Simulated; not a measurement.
# ZrSrO3, LDA with spin-orbit coupling: a self-consistent calculation at fixed positions

Program: an electronic-structure code (development build), plane waves with its own PAW datasets. The cell matches entry 1521389 of the Crystallography Open Database, at 0.972 times its volume per atom.

## Input

Lengths are in Å, energies in eV and positions fractional. Keys for the starting density, mixing and convergence are left out.

```yaml
crystal:
  lattice:
    - [4.11176049, 0.0, 0.0]
    - [0.0, 4.11176049, 0.0]
    - [0.0, 0.0, 4.11176049]
  atoms:
    - { symbol: Zr, position: [0.0, 0.0, 0.0] }
    - { symbol: Sr, position: [0.5, 0.5, 0.5] }
    - { symbol: O, position: [0.5, 0.0, 0.0] }
    - { symbol: O, position: [0.0, 0.5, 0.0] }
    - { symbol: O, position: [0.0, 0.0, 0.5] }
kpoints:
  mp_grid: { grid: [5, 5, 5], shift: [0.0, 0.0, 0.0] }
magnetization:
  noncollinear: true
  spin_orbit: true
scf:
  occupations: { method: cold, width: 0.0368 }
hamiltonian:
  pseudopotentials: { kind: paw_fr }
  xc: lda
basis:
  ecutwfc: 420
```

## Result

- Free energy: -9198.2147 eV per cell, -1839.6429 eV per atom (its zero depends on the PAW datasets)
- Energy extrapolated to zero smearing: -9198.2147 eV per cell
- Valence electrons: 40
- k-points at the start of the run: 10
- Spin: spinor wavefunctions, with every site's spin moment under 0.01 μB

Electrons near each atom are the smooth valence density's integral over a sphere (radii in Å: Zr 1.40, Sr 1.40, O 0.95). The spheres may overlap, only waves up to 11 Å⁻¹ are summed, and the values aren't ionic charges.

| Atom | Electrons |
|---|---|
| Zr 1 | 10.72 |
| Sr 2 | 7.97 |
| O 3 | 5.72 |
| O 4 | 5.72 |
| O 5 | 5.72 |

Long-wave Fourier components of the smooth valence density, as its integral over the cell times exp(-iG·r), in electrons:

| h k l | d, Å | Re | Im |
|---|---|---|---|
| 0 0 1 | 4.112 | 6.85 | 0.00 |
| 0 1 0 | 4.112 | 6.85 | 0.00 |
| 1 0 0 | 4.112 | 6.85 | 0.00 |
| 0 1 1 | 2.908 | 5.67 | 0.00 |
| 0 1 -1 | 2.908 | 5.67 | 0.00 |
| 1 0 1 | 2.908 | 5.67 | 0.00 |
| 1 0 -1 | 2.908 | 5.67 | 0.00 |
| 1 1 0 | 2.908 | 5.67 | 0.00 |
| 1 -1 0 | 2.908 | 5.67 | 0.00 |
| 1 1 1 | 2.374 | -10.2 | 0.00 |
| 1 1 -1 | 2.374 | -10.2 | 0.00 |
| 1 -1 1 | 2.374 | -10.2 | 0.00 |
| 1 -1 -1 | 2.374 | -10.2 | 0.00 |
| 0 0 2 | 2.056 | 15.3 | 0.00 |

This state isn't known to be the ground state.
